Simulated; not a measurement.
# Na5Zn5P5, PBE: a self-consistent calculation at fixed positions

Program: an electronic-structure code (development build), plane waves with its own PAW datasets. The cell is a slab in vacuum. It was generated, and needn't be a real material.

## Input

Lengths are in Å, energies in eV and positions fractional. Keys for the starting density, mixing and convergence are left out.

```yaml
crystal:
  lattice:
    - [4.353126, 0.0, 0.0]
    - [2.177616, -3.776455, 0.0]
    - [0.0, 0.0, 34.23409041]
  atoms:
    - { symbol: Na, position: [0.82095, 0.879995, 0.26719143] }
    - { symbol: Na, position: [0.28233, 0.130796, 0.37905476] }
    - { symbol: Na, position: [0.500902, 0.546293, 0.46880294] }
    - { symbol: Na, position: [0.845007, 0.790337, 0.57434863] }
    - { symbol: Na, position: [0.143197, 0.134376, 0.68456508] }
    - { symbol: Zn, position: [0.563484, 0.454864, 0.32757251] }
    - { symbol: Zn, position: [0.787368, 0.820153, 0.42789821] }
    - { symbol: Zn, position: [0.168042, 0.106404, 0.53144117] }
    - { symbol: Zn, position: [0.540289, 0.565442, 0.62905072] }
    - { symbol: Zn, position: [0.817433, 0.866748, 0.73280857] }
    - { symbol: P, position: [0.142469, 0.114195, 0.28560797] }
    - { symbol: P, position: [0.525929, 0.441422, 0.3978727] }
    - { symbol: P, position: [0.781229, 0.831746, 0.50749005] }
    - { symbol: P, position: [0.202069, 0.18287, 0.60771862] }
    - { symbol: P, position: [0.471907, 0.505908, 0.71003588] }
kpoints:
  mp_grid: { grid: [5, 5, 1], shift: [0.0, 0.5, 0.0] }
magnetization:
  spin_polarized: false
scf:
  occupations: { method: fermi_dirac }
hamiltonian:
  pseudopotentials: { kind: paw }
  xc: pbe
basis:
  ecutwfc: 420
efield:
  axis: 3
  dipole_correction: true
```

## Result

- Free energy: -27805.0336 eV per cell, -1853.6689 eV per atom (its zero depends on the PAW datasets)
- Energy extrapolated to zero smearing: -27805.0004 eV per cell
- Valence electrons: 130
- k-points at the start of the run: 13
- Spin: not polarised

Electrons near each atom are the smooth valence density's integral over a sphere (radii in Å: Na 1.40, Zn 1.40, P 1.39). The spheres may overlap, only waves up to 11 Å⁻¹ are summed, and the values aren't ionic charges.

| Atom | Electrons |
|---|---|
| Na 1 | 8.57 |
| Na 2 | 8.68 |
| Na 3 | 8.58 |
| Na 4 | 8.64 |
| Na 5 | 8.53 |
| Zn 6 | 11.07 |
| Zn 7 | 11.13 |
| Zn 8 | 11.15 |
| Zn 9 | 11.12 |
| Zn 10 | 11.01 |
| P 11 | 4.32 |
| P 12 | 4.59 |
| P 13 | 4.47 |
| P 14 | 4.48 |
| P 15 | 4.38 |

Long-wave Fourier components of the smooth valence density, as its integral over the cell times exp(-iG·r), in electrons:

| h k l | d, Å | Re | Im |
|---|---|---|---|
| 0 0 1 | 34.234 | -80.6 | 2.85 |
| 0 0 2 | 17.117 | -2.78 | -0.05 |
| 0 0 3 | 11.411 | 25.2 | -3.76 |
| 0 0 4 | 8.559 | 4.09 | 1.86 |
| 0 0 5 | 6.847 | -12.8 | 2.76 |
| 0 0 6 | 5.706 | -10.7 | -2.96 |
| 0 0 7 | 4.891 | 17.8 | -0.17 |
| 0 0 8 | 4.279 | 2.81 | -0.72 |
| 0 0 9 | 3.804 | -11.9 | 7.09 |
| 0 1 0 | 3.776 | 9.08 | 11.2 |
| 1 1 0 | 3.772 | -2.10 | -4.26 |
| 1 0 0 | 3.771 | -6.41 | 13.1 |
| 0 1 1 | 3.754 | -6.76 | -2.89 |
| 0 1 -1 | 3.754 | 2.43 | -9.33 |

This state isn't known to be the ground state.
